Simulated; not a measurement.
# S8Sc4Cu2, PBE: a self-consistent calculation at fixed positions

Program: an electronic-structure code (development build), plane waves with its own PAW datasets. The cell is a known structure type with other elements put in, then strained and with its atoms displaced. It was generated, and needn't be a real material.

## Input

Lengths are in Å, energies in eV and positions fractional. Keys for the starting density, mixing and convergence are left out.

```yaml
crystal:
  lattice:
    - [0.011802, 5.204458, 5.364755]
    - [5.384816, -0.058378, 5.434936]
    - [5.214269, 5.104092, 0.112168]
  atoms:
    - { symbol: S, position: [0.248861, 0.250316, 0.261067] }
    - { symbol: S, position: [0.280957, 0.740174, 0.728656] }
    - { symbol: S, position: [0.275305, 0.265547, 0.699306] }
    - { symbol: S, position: [0.722002, 0.291246, 0.725609] }
    - { symbol: S, position: [0.735613, 0.259468, 0.245927] }
    - { symbol: S, position: [0.726969, 0.760691, 0.727359] }
    - { symbol: S, position: [0.282136, 0.725328, 0.271542] }
    - { symbol: S, position: [0.696884, 0.776162, 0.23414] }
    - { symbol: Sc, position: [0.483501, 0.486121, 0.51218] }
    - { symbol: Sc, position: [0.980916, 0.493426, 0.506861] }
    - { symbol: Sc, position: [0.478239, 0.516089, 0.980143] }
    - { symbol: Sc, position: [0.453123, 0.004464, 0.513069] }
    - { symbol: Cu, position: [0.106373, 0.114014, 0.144032] }
    - { symbol: Cu, position: [0.825559, 0.86491, 0.876072] }
kpoints:
  mp_grid: { grid: [3, 3, 3], shift: [0.0, 0.0, 0.0] }
magnetization:
  spin_polarized: false
scf:
  occupations: { method: fermi_dirac }
  lower_state_search: "off"
hamiltonian:
  pseudopotentials: { kind: paw }
  xc: pbe
basis:
  ecutwfc: 420
```

## Result

- Free energy: -29027.1694 eV per cell, -2073.3692 eV per atom (its zero depends on the PAW datasets)
- Energy extrapolated to zero smearing: -29027.0566 eV per cell
- Valence electrons: 130
- k-points at the start of the run: 14
- Spin: not polarised

Electrons near each atom are the smooth valence density's integral over a sphere (radii in Å: S 1.32, Sc 1.40, Cu 1.40). The spheres may overlap, only waves up to 11 Å⁻¹ are summed, and the values aren't ionic charges.

| Atom | Electrons |
|---|---|
| S 1 | 5.42 |
| S 2 | 5.51 |
| S 3 | 5.49 |
| S 4 | 5.45 |
| S 5 | 5.31 |
| S 6 | 5.47 |
| S 7 | 5.39 |
| S 8 | 5.35 |
| Sc 9 | 10.02 |
| Sc 10 | 9.50 |
| Sc 11 | 9.64 |
| Sc 12 | 9.79 |
| Cu 13 | 18.33 |
| Cu 14 | 18.58 |

Long-wave Fourier components of the smooth valence density, as its integral over the cell times exp(-iG·r), in electrons:

| h k l | d, Å | Re | Im |
|---|---|---|---|
| 0 1 0 | 6.202 | 4.44 | 1.16 |
| 1 1 1 | 6.109 | -10.1 | -2.89 |
| 1 0 0 | 6.096 | -2.63 | 0.82 |
| 0 0 1 | 5.941 | 0.90 | 1.17 |
| 1 1 0 | 5.341 | -2.59 | -3.74 |
| 0 1 1 | 5.290 | -1.84 | 0.37 |
| 1 0 1 | 5.181 | -4.73 | 0.33 |
| 1 2 1 | 3.825 | -30.2 | -8.70 |
| 1 -1 0 | 3.759 | 31.5 | 5.99 |
| 2 1 1 | 3.736 | -26.3 | -15.4 |
| 0 1 -1 | 3.703 | 32.0 | 8.96 |
| 1 0 -1 | 3.695 | 30.4 | 13.3 |
| 1 1 2 | 3.646 | -30.8 | -0.69 |
| 0 2 1 | 3.242 | -34.7 | -2.01 |

This state isn't known to be the ground state.
